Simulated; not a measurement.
# Fe2Ti2O6, PBE +U: a self-consistent calculation at fixed positions

Program: an electronic-structure code (development build), plane waves with its own PAW datasets. The cell matches entry 9000912 of the Crystallography Open Database, at 1.020 times its volume per atom.

## Input

Lengths are in Å, energies in eV and positions fractional. Keys for the starting density, mixing and convergence are left out.

```yaml
crystal:
  lattice:
    - [2.56018284, 1.47811747, 4.72455512]
    - [-2.56018284, 1.47811747, 4.72455512]
    - [0.0, -2.95624501, 4.72455512]
  atoms:
    - { symbol: Fe, position: [0.3554, 0.3554, 0.3554] }
    - { symbol: Fe, position: [0.6446, 0.6446, 0.6446] }
    - { symbol: Ti, position: [0.14638, 0.14638, 0.14638] }
    - { symbol: Ti, position: [0.85362, 0.85362, 0.85362] }
    - { symbol: O, position: [0.56221, 0.95123, 0.22162] }
    - { symbol: O, position: [0.22162, 0.56221, 0.95123] }
    - { symbol: O, position: [0.95123, 0.22162, 0.56221] }
    - { symbol: O, position: [0.43779, 0.04877, 0.77838] }
    - { symbol: O, position: [0.77838, 0.43779, 0.04877] }
    - { symbol: O, position: [0.04877, 0.77838, 0.43779] }
kpoints:
  mp_grid: { grid: [4, 4, 4], shift: [0.5, 0.5, 0.5] }
magnetization:
  spin_polarized: true
scf:
  occupations: { method: gaussian, width: 0.025 }
hamiltonian:
  pseudopotentials: { kind: paw }
  xc: pbe
  hubbard:
    projectors: atomic
    sites:
      - { species: Fe, l: d, u_eff: 1.59 }
      - { species: Ti, l: d, u_eff: 2.38 }
basis:
  ecutwfc: 420
```

## Result

- Free energy: -17365.3262 eV per cell, -1736.5326 eV per atom (its zero depends on the PAW datasets)
- Energy extrapolated to zero smearing: -17365.3262 eV per cell
- Valence electrons: 92
- k-points at the start of the run: 32 (the crystal's symmetry wasn't imposed)
- Spin: collinear
- Total spin moment of the cell: about 8.0 μB

Electrons near each atom are the smooth valence density's integral over a sphere (radii in Å: Fe 1.40, Ti 1.40, O 0.95). The spheres may overlap, only waves up to 11 Å⁻¹ are summed, and the values aren't ionic charges. The spin moments are the program's own, from other spheres that don't overlap.

| Atom | Electrons | Spin moment, μB |
|---|---|---|
| Fe 1 | 15.35 | 3.37 |
| Fe 2 | 15.36 | 3.36 |
| Ti 3 | 11.92 | 0.08 |
| Ti 4 | 11.92 | 0.08 |
| O 5 | 5.75 | 0.05 |
| O 6 | 5.75 | 0.06 |
| O 7 | 5.75 | 0.06 |
| O 8 | 5.75 | 0.06 |
| O 9 | 5.74 | 0.05 |
| O 10 | 5.75 | 0.06 |

Long-wave Fourier components of the smooth valence density, as its integral over the cell times exp(-iG·r), in electrons:

| h k l | d, Å | Re | Im |
|---|---|---|---|
| 1 1 1 | 4.725 | 4.46 | 0.00 |
| 0 1 0 | 4.232 | -3.19 | 0.03 |
| 1 0 0 | 4.232 | -3.17 | 0.01 |
| 0 0 1 | 4.232 | -3.21 | -0.04 |
| 0 1 1 | 3.759 | -13.7 | 0.01 |
| 1 0 1 | 3.759 | -13.7 | 0.04 |
| 1 1 0 | 3.759 | -13.7 | -0.06 |
| 1 1 2 | 2.768 | -28.2 | -0.07 |
| 1 2 1 | 2.768 | -28.2 | 0.06 |
| 2 1 1 | 2.768 | -28.1 | 0.02 |
| 1 -1 0 | 2.560 | 21.5 | 0.00 |
| 0 1 -1 | 2.560 | 21.6 | -0.01 |
| 1 0 -1 | 2.560 | 21.5 | 0.00 |
| 1 2 2 | 2.388 | 0.87 | 0.02 |

This state isn't known to be the ground state.
